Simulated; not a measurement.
# La2Se2I2, RPBE: a self-consistent calculation at fixed positions

Program: an electronic-structure code (development build), plane waves with its own PAW datasets. The cell is a known structure type with other elements put in, then strained and with its atoms displaced. It was generated, and needn't be a real material.

## Input

Lengths are in Å, energies in eV and positions fractional. Keys for the starting density, mixing and convergence are left out.

```yaml
crystal:
  lattice:
    - [4.579594, -0.000365, 0.074853]
    - [-2.290113, 4.109804, -0.018352]
    - [0.179263, -2.687058, 11.10983]
  atoms:
    - { symbol: La, position: [0.352254, 0.786967, 0.140968] }
    - { symbol: La, position: [0.616533, 0.232572, 0.845497] }
    - { symbol: Se, position: [0.288858, 0.586619, 0.895066] }
    - { symbol: Se, position: [0.629753, 0.350754, 0.080152] }
    - { symbol: I, position: [0.16631, 0.322903, 0.337806] }
    - { symbol: I, position: [0.865495, 0.668047, 0.64357] }
kpoints:
  mp_grid: { grid: [5, 5, 2], shift: [0.5, 0.0, 0.5] }
magnetization:
  spin_polarized: false
scf:
  occupations: { method: gaussian, width: 0.011 }
  lower_state_search: "off"
hamiltonian:
  pseudopotentials: { kind: paw }
  xc: rpbe
basis:
  ecutwfc: 420
```

## Result

- Free energy: -38522.4936 eV per cell, -6420.4156 eV per atom (its zero depends on the PAW datasets)
- Energy extrapolated to zero smearing: -38522.4936 eV per cell
- Valence electrons: 88
- k-points at the start of the run: 25
- Spin: not polarised

Electrons near each atom are the smooth valence density's integral over a sphere (radii in Å: La 1.40, Se 1.40, I 1.40). The spheres may overlap, only waves up to 11 Å⁻¹ are summed, and the values aren't ionic charges.

| Atom | Electrons |
|---|---|
| La 1 | 8.35 |
| La 2 | 8.40 |
| Se 3 | 15.39 |
| Se 4 | 15.44 |
| I 5 | 15.12 |
| I 6 | 15.12 |

Long-wave Fourier components of the smooth valence density, as its integral over the cell times exp(-iG·r), in electrons:

| h k l | d, Å | Re | Im |
|---|---|---|---|
| 0 0 1 | 11.118 | 19.1 | 1.46 |
| 0 0 2 | 5.559 | -3.02 | 0.22 |
| 0 1 -1 | 4.074 | 10.4 | -0.66 |
| 0 1 0 | 3.999 | -28.3 | -4.20 |
| 1 0 0 | 3.986 | -5.33 | -5.35 |
| 1 -1 0 | 3.960 | -4.99 | -3.35 |
| 1 -1 1 | 3.911 | -7.50 | -3.54 |
| 1 0 -1 | 3.860 | -11.9 | -5.12 |
| 0 0 3 | 3.706 | 8.47 | 1.77 |
| 0 1 -2 | 3.672 | -18.2 | 3.30 |
| 1 0 1 | 3.653 | -32.3 | 0.11 |
| 1 -1 -1 | 3.574 | -24.3 | 2.97 |
| 0 1 1 | 3.514 | -24.5 | -7.59 |
| 1 -1 2 | 3.467 | -38.4 | -2.92 |

This state isn't known to be the ground state.
